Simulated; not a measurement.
# CmO2, PBEsol +U: a self-consistent calculation at fixed positions

Program: an electronic-structure code (development build), plane waves with its own PAW datasets. The cell is a known structure type with other elements put in, at an estimated volume. It was generated, and needn't be a real material.

## Input

Lengths are in Å, energies in eV and positions fractional. Keys for the starting density, mixing and convergence are left out.

```yaml
crystal:
  lattice:
    - [0.0, 2.65726629, 2.65726629]
    - [2.65726629, 0.0, 2.65726629]
    - [2.65726629, 2.65726629, 0.0]
  atoms:
    - { symbol: Cm, position: [0.0, 0.0, 0.0], spin: 6.0 }
    - { symbol: O, position: [0.25, 0.25, 0.25] }
    - { symbol: O, position: [0.75, 0.75, 0.75] }
kpoints:
  mp_grid: { grid: [6, 6, 6], shift: [0.0, 0.0, 0.0] }
magnetization:
  spin_polarized: true
scf:
  occupations: { method: fermi_dirac }
hamiltonian:
  pseudopotentials: { kind: paw }
  xc: pbesol
  hubbard:
    projectors: all-electron-ortho-atomic
    sites: [{ species: Cm, l: f, u_eff: 2.8 }]
basis:
  ecutwfc: 420
```

## Result

- Free energy: -17118.2101 eV per cell, -5706.0700 eV per atom (its zero depends on the PAW datasets)
- Energy extrapolated to zero smearing: -17118.1829 eV per cell
- Valence electrons: 30
- k-points at the start of the run: 16
- Spin: collinear
- Total spin moment of the cell: about 6.0 μB

Electrons near each atom are the smooth valence density's integral over a sphere (radii in Å: Cm 1.40, O 0.95). The spheres may overlap, only waves up to 11 Å⁻¹ are summed, and the values aren't ionic charges. The spin moments are the program's own, from other spheres that don't overlap.

| Atom | Electrons | Spin moment, μB |
|---|---|---|
| Cm 1 | 15.58 | 5.92 |
| O 2 | 5.69 | -0.22 |
| O 3 | 5.69 | -0.22 |

Eigenvalues of the Hubbard occupation matrices (spin up; spin down):

- Cm 1 5f: 0.73 0.97 0.97 0.97 1.00 1.00 1.00; 0.03 0.03 0.03 0.04 0.04 0.04 0.10

Long-wave Fourier components of the smooth valence density, as its integral over the cell times exp(-iG·r), in electrons:

| h k l | d, Å | Re | Im |
|---|---|---|---|
| 0 0 1 | 3.068 | 9.78 | 0.00 |
| 0 1 0 | 3.068 | 9.78 | 0.00 |
| 1 0 0 | 3.068 | 9.78 | 0.00 |
| 1 1 1 | 3.068 | 9.78 | 0.00 |
| 0 1 1 | 2.657 | 0.06 | 0.00 |
| 1 0 1 | 2.657 | 0.06 | 0.00 |
| 1 1 0 | 2.657 | 0.06 | 0.00 |
| 1 2 1 | 1.879 | 10.3 | 0.00 |
| 2 1 1 | 1.879 | 10.3 | 0.00 |
| 0 1 -1 | 1.879 | 10.3 | 0.00 |
| 1 0 -1 | 1.879 | 10.3 | 0.00 |
| 1 1 2 | 1.879 | 10.3 | 0.00 |
| 1 -1 0 | 1.879 | 10.3 | 0.00 |
| 1 1 -1 | 1.602 | 3.24 | 0.00 |

This state isn't known to be the ground state. An open f shell has many self-consistent states, and a run often ends in a higher one.
